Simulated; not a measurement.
# Mn2VGa, revPBE with spin-orbit coupling: a self-consistent calculation at fixed positions

Program: an electronic-structure code (development build), plane waves with its own PAW datasets. The cell is strained, with displaced atoms. It was generated, and needn't be a real material.

## Input

Lengths are in Å, energies in eV and positions fractional. Keys for the starting density, mixing and convergence are left out.

```yaml
crystal:
  lattice:
    - [-0.003013, 2.988572, 2.951337]
    - [2.991018, -0.001937, 2.950261]
    - [2.992037, 2.988516, -0.002956]
  atoms:
    - { symbol: Mn, position: [0.344438, 0.166602, 0.254558] }
    - { symbol: Mn, position: [0.802308, 0.779095, 0.659071] }
    - { symbol: V, position: [0.490123, 0.448596, 0.53392] }
    - { symbol: Ga, position: [0.926414, 0.01633, 0.021998] }
kpoints:
  mp_grid: { grid: [5, 5, 5], shift: [0.0, 0.5, 0.0] }
magnetization:
  noncollinear: true
  spin_orbit: true
scf:
  occupations: { method: fermi_dirac }
hamiltonian:
  pseudopotentials: { kind: paw_fr }
  xc: revpbe
basis:
  ecutwfc: 420
```

## Result

- Free energy: -14505.4896 eV per cell, -3626.3724 eV per atom (its zero depends on the PAW datasets)
- Energy extrapolated to zero smearing: -14505.4072 eV per cell
- Valence electrons: 56
- k-points at the start of the run: 63
- Spin: spinor wavefunctions, with every site's spin moment under 0.01 μB

Electrons near each atom are the smooth valence density's integral over a sphere (radii in Å: Mn 1.40, V 1.40, Ga 1.40). The spheres may overlap, only waves up to 11 Å⁻¹ are summed, and the values aren't ionic charges.

| Atom | Electrons |
|---|---|
| Mn 1 | 15.10 |
| Mn 2 | 14.95 |
| V 3 | 12.46 |
| Ga 4 | 12.96 |

Long-wave Fourier components of the smooth valence density, as the integral over the cell of the density times exp(-iG·r), in electrons:

| h k l | d, Å | Re | Im |
|---|---|---|---|
| 1 0 0 | 3.440 | -3.12 | 5.12 |
| 0 0 1 | 3.440 | -5.75 | -1.21 |
| 0 1 0 | 3.439 | 8.82 | -2.59 |
| 1 1 1 | 3.436 | 2.32 | 0.54 |
| 0 1 1 | 2.993 | -1.71 | -10.2 |
| 1 0 1 | 2.990 | -1.74 | 5.24 |
| 1 1 0 | 2.952 | -3.24 | 12.2 |
| 1 -1 0 | 2.116 | 23.0 | -5.88 |
| 1 1 2 | 2.114 | 27.4 | 4.01 |
| 1 0 -1 | 2.103 | 23.1 | -4.66 |
| 0 1 -1 | 2.101 | 24.6 | 2.08 |
| 1 2 1 | 2.100 | 27.2 | 5.96 |
| 2 1 1 | 2.100 | 24.9 | -1.16 |
| 1 -1 -1 | 1.803 | 1.38 | 2.42 |

A later search on this cell and these settings reached a state 58 meV per atom lower, so the state above isn't the ground state.
